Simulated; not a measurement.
# Bi4Sm2Au2, PBE: a self-consistent calculation at fixed positions

Program: an electronic-structure code (development build), plane waves with its own PAW datasets. The cell is strained, with displaced atoms. It was generated, and needn't be a real material.

## Input

Lengths are in Å, energies in eV and positions fractional. Keys for the starting density, mixing and convergence are left out.

```yaml
crystal:
  lattice:
    - [4.632146, 0.039087, -0.061959]
    - [0.039087, 4.717139, -0.085422]
    - [-0.131314, -0.181041, 9.78833]
  atoms:
    - { symbol: Bi, position: [0.248725, 0.232567, 0.827329] }
    - { symbol: Bi, position: [0.800695, 0.731134, 0.199646] }
    - { symbol: Sm, position: [0.779037, 0.740737, 0.782259] }
    - { symbol: Sm, position: [0.288527, 0.219904, 0.252777] }
    - { symbol: Bi, position: [0.763259, 0.218791, 0.517756] }
    - { symbol: Bi, position: [0.260596, 0.744243, 0.502537] }
    - { symbol: Au, position: [0.682589, 0.253825, 0.006984] }
    - { symbol: Au, position: [0.276908, 0.830936, 0.004223] }
kpoints:
  mp_grid: { grid: [4, 4, 2], shift: [0.5, 0.5, 0.5] }
magnetization:
  spin_polarized: false
scf:
  occupations: { method: fermi_dirac }
  lower_state_search: "off"
hamiltonian:
  pseudopotentials: { kind: paw }
  xc: pbe
basis:
  ecutwfc: 420
```

## Result

- Free energy: -92368.8623 eV per cell, -11546.1078 eV per atom (its zero depends on the PAW datasets)
- Energy extrapolated to zero smearing: -92368.0548 eV per cell
- Valence electrons: 130
- k-points at the start of the run: 16
- Spin: not polarised

Electrons near each atom are the smooth valence density's integral over a sphere (radii in Å: Bi 1.40, Sm 1.40, Au 1.40). The spheres may overlap, only waves up to 11 Å⁻¹ are summed, and the values aren't ionic charges.

| Atom | Electrons |
|---|---|
| Bi 1 | 13.01 |
| Bi 2 | 12.88 |
| Sm 3 | 13.69 |
| Sm 4 | 13.71 |
| Bi 5 | 12.85 |
| Bi 6 | 12.85 |
| Au 7 | 17.94 |
| Au 8 | 17.96 |

Long-wave Fourier components of the smooth valence density, as the integral over the cell of the density times exp(-iG·r), in electrons:

| h k l | d, Å | Re | Im |
|---|---|---|---|
| 0 0 1 | 9.781 | 21.9 | -0.73 |
| 0 0 2 | 4.890 | 14.8 | 2.83 |
| 0 1 0 | 4.714 | 10.4 | -1.57 |
| 1 0 0 | 4.630 | -5.80 | -1.56 |
| 0 1 -1 | 4.308 | 7.36 | -0.76 |
| 1 0 -1 | 4.228 | -3.41 | -2.48 |
| 0 1 1 | 4.188 | 2.94 | -1.79 |
| 1 0 1 | 4.143 | -10.8 | 1.67 |
| 0 1 -2 | 3.457 | -0.61 | -3.36 |
| 1 0 -2 | 3.408 | -20.0 | -1.84 |
| 0 1 2 | 3.334 | 13.0 | -2.16 |
| 1 1 0 | 3.330 | 3.01 | 0.09 |
| 1 0 2 | 3.319 | 1.97 | -2.83 |
| 1 -1 0 | 3.277 | -6.22 | -17.1 |

This state isn't known to be the ground state. Spin polarisation was switched off, and a magnetic state may lie much lower.
